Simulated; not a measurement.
# Ca2F11Pd2, PBE: a self-consistent calculation at fixed positions

Program: an electronic-structure code (development build), plane waves with its own PAW datasets. The cell is a crystal's, with a point defect. It was generated, and needn't be a real material.

## Input

Lengths are in Å, energies in eV and positions fractional. Keys for the starting density, mixing and convergence are left out.

```yaml
crystal:
  lattice:
    - [5.225738, 3.019523, -4.913297]
    - [-2.61371, 4.544269, 0.008339]
    - [2.607349, 1.520103, 4.913781]
  atoms:
    - { symbol: Ca, position: [0.996738, 0.496865, 0.499836] }
    - { symbol: Ca, position: [0.492222, 0.993628, 0.991078] }
    - { symbol: F, position: [0.230622, 0.882133, 0.025197] }
    - { symbol: F, position: [0.734398, 0.369834, 0.514393] }
    - { symbol: F, position: [0.065556, 0.291543, 0.850053] }
    - { symbol: F, position: [0.561396, 0.79626, 0.35107] }
    - { symbol: F, position: [0.419298, 0.335037, 0.22151] }
    - { symbol: F, position: [0.275464, 0.632219, 0.477392] }
    - { symbol: F, position: [0.777772, 0.112995, 0.978428] }
    - { symbol: F, position: [0.446152, 0.198075, 0.655119] }
    - { symbol: F, position: [0.947533, 0.689799, 0.139132] }
    - { symbol: F, position: [0.080744, 0.190156, 0.290454] }
    - { symbol: F, position: [0.589191, 0.659505, 0.778607] }
    - { symbol: Pd, position: [0.986771, 0.008771, 0.010228] }
    - { symbol: Pd, position: [0.480924, 0.510998, 0.492406] }
kpoints:
  mp_grid: { grid: [3, 4, 3], shift: [0.0, 0.5, 0.0] }
magnetization:
  spin_polarized: false
scf:
  occupations: { method: fermi_dirac }
  lower_state_search: "off"
hamiltonian:
  pseudopotentials: { kind: paw }
  xc: pbe
basis:
  ecutwfc: 420
```

## Result

- Free energy: -26472.2671 eV per cell, -1764.8178 eV per atom (its zero depends on the PAW datasets)
- Energy extrapolated to zero smearing: -26472.1969 eV per cell
- Valence electrons: 133
- k-points at the start of the run: 18
- Spin: not polarised

Electrons near each atom are the smooth valence density's integral over a sphere (radii in Å: Ca 1.40, F 0.96, Pd 1.40). The spheres may overlap, only waves up to 11 Å⁻¹ are summed, and the values aren't ionic charges.

| Atom | Electrons |
|---|---|
| Ca 1 | 8.55 |
| Ca 2 | 8.54 |
| F 3 | 6.72 |
| F 4 | 6.68 |
| F 5 | 6.74 |
| F 6 | 6.73 |
| F 7 | 6.74 |
| F 8 | 6.84 |
| F 9 | 6.86 |
| F 10 | 6.72 |
| F 11 | 6.74 |
| F 12 | 6.72 |
| F 13 | 6.70 |
| Pd 14 | 18.48 |
| Pd 15 | 18.70 |

Long-wave Fourier components of the smooth valence density, as its integral over the cell times exp(-iG·r), in electrons:

| h k l | d, Å | Re | Im |
|---|---|---|---|
| 1 0 0 | 7.714 | -5.41 | -4.08 |
| 0 0 1 | 5.716 | 1.34 | -7.80 |
| 0 1 0 | 5.242 | -3.57 | -5.95 |
| 1 0 -1 | 4.914 | 34.2 | 8.70 |
| 1 1 0 | 4.338 | 17.2 | -6.85 |
| 1 -1 0 | 4.334 | 15.7 | 8.34 |
| 1 0 1 | 4.327 | 22.5 | -3.36 |
| 0 1 1 | 3.872 | 55.9 | -0.99 |
| 2 0 0 | 3.857 | 42.9 | 0.86 |
| 0 1 -1 | 3.855 | 45.5 | 1.77 |
| 1 -1 -1 | 3.591 | 3.70 | 2.98 |
| 1 1 -1 | 3.579 | -5.96 | 3.09 |
| 2 0 -1 | 3.413 | -4.39 | 4.77 |
| 1 1 1 | 3.344 | 4.68 | 0.06 |

This state isn't known to be the ground state.
